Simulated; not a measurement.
# F6CaTl2Rh, PBE +U: a self-consistent calculation at fixed positions

Program: an electronic-structure code (development build), plane waves with its own PAW datasets. The cell is a known structure type with other elements put in, at an estimated volume. It was generated, and needn't be a real material.

## Input

Lengths are in Å, energies in eV and positions fractional. Keys for the starting density, mixing and convergence are left out.

```yaml
crystal:
  lattice:
    - [0.0, 4.28533, 4.28533]
    - [4.28533, 0.0, 4.28533]
    - [4.28533, 4.28533, 0.0]
  atoms:
    - { symbol: F, position: [0.767, 0.233, 0.233] }
    - { symbol: F, position: [0.233, 0.767, 0.233] }
    - { symbol: F, position: [0.233, 0.767, 0.767] }
    - { symbol: F, position: [0.767, 0.233, 0.767] }
    - { symbol: F, position: [0.233, 0.233, 0.767] }
    - { symbol: F, position: [0.767, 0.767, 0.233] }
    - { symbol: Ca, position: [0.5, 0.5, 0.5] }
    - { symbol: Tl, position: [0.25, 0.25, 0.25] }
    - { symbol: Tl, position: [0.75, 0.75, 0.75] }
    - { symbol: Rh, position: [0.0, 0.0, 0.0] }
kpoints:
  mp_grid: { grid: [4, 4, 4], shift: [0.0, 0.0, 0.0] }
magnetization:
  spin_polarized: true
scf:
  occupations: { method: fermi_dirac }
hamiltonian:
  pseudopotentials: { kind: paw }
  xc: pbe
  hubbard:
    projectors: all-electron-ortho-atomic
    sites: [{ species: Rh, l: d, u_eff: 3.24 }]
    double_counting: amf
basis:
  ecutwfc: 420
```

## Result

- Free energy: -35963.9593 eV per cell, -3596.3959 eV per atom (its zero depends on the PAW datasets)
- Energy extrapolated to zero smearing: -35963.9419 eV per cell
- Valence electrons: 95
- k-points at the start of the run: 36 (the crystal's symmetry wasn't imposed)
- Spin: collinear
- Total spin moment of the cell: about 0.9 μB

Electrons near each atom are the smooth valence density's integral over a sphere (radii in Å: F 0.96, Ca 1.40, Tl 1.40, Rh 1.40). The spheres may overlap, only waves up to 11 Å⁻¹ are summed, and the values aren't ionic charges. The spin moments are the program's own, from other spheres that don't overlap.

| Atom | Electrons | Spin moment, μB |
|---|---|---|
| F 1 | 6.72 | 0.00 |
| F 2 | 6.73 | 0.03 |
| F 3 | 6.72 | 0.00 |
| F 4 | 6.73 | 0.03 |
| F 5 | 6.73 | 0.03 |
| F 6 | 6.73 | 0.03 |
| Ca 7 | 8.56 | 0.01 |
| Tl 8 | 11.11 | 0.01 |
| Tl 9 | 11.11 | 0.01 |
| Rh 10 | 16.65 | 0.57 |

Eigenvalues of the Hubbard occupation matrices (spin up; spin down):

- Rh 10 4d: 0.23 0.88 0.99 0.99 0.99; 0.20 0.23 0.99 0.99 0.99

Long-wave Fourier components of the smooth valence density, as its integral over the cell times exp(-iG·r), in electrons:

| h k l | d, Å | Re | Im |
|---|---|---|---|
| 0 0 1 | 4.948 | 10.5 | 0.00 |
| 0 1 0 | 4.948 | 10.5 | 0.00 |
| 1 0 0 | 4.948 | 10.5 | 0.00 |
| 1 1 1 | 4.948 | 10.5 | 0.00 |
| 0 1 1 | 4.285 | 14.8 | 0.00 |
| 1 0 1 | 4.285 | 14.7 | 0.00 |
| 1 1 0 | 4.285 | 14.7 | 0.00 |
| 0 1 -1 | 3.030 | 19.7 | 0.00 |
| 1 0 -1 | 3.030 | 19.8 | 0.00 |
| 1 1 2 | 3.030 | 19.8 | 0.00 |
| 1 2 1 | 3.030 | 19.8 | 0.00 |
| 1 -1 0 | 3.030 | 19.8 | 0.00 |
| 2 1 1 | 3.030 | 19.7 | 0.00 |
| 0 1 2 | 2.584 | 3.38 | 0.00 |

This state isn't known to be the ground state.
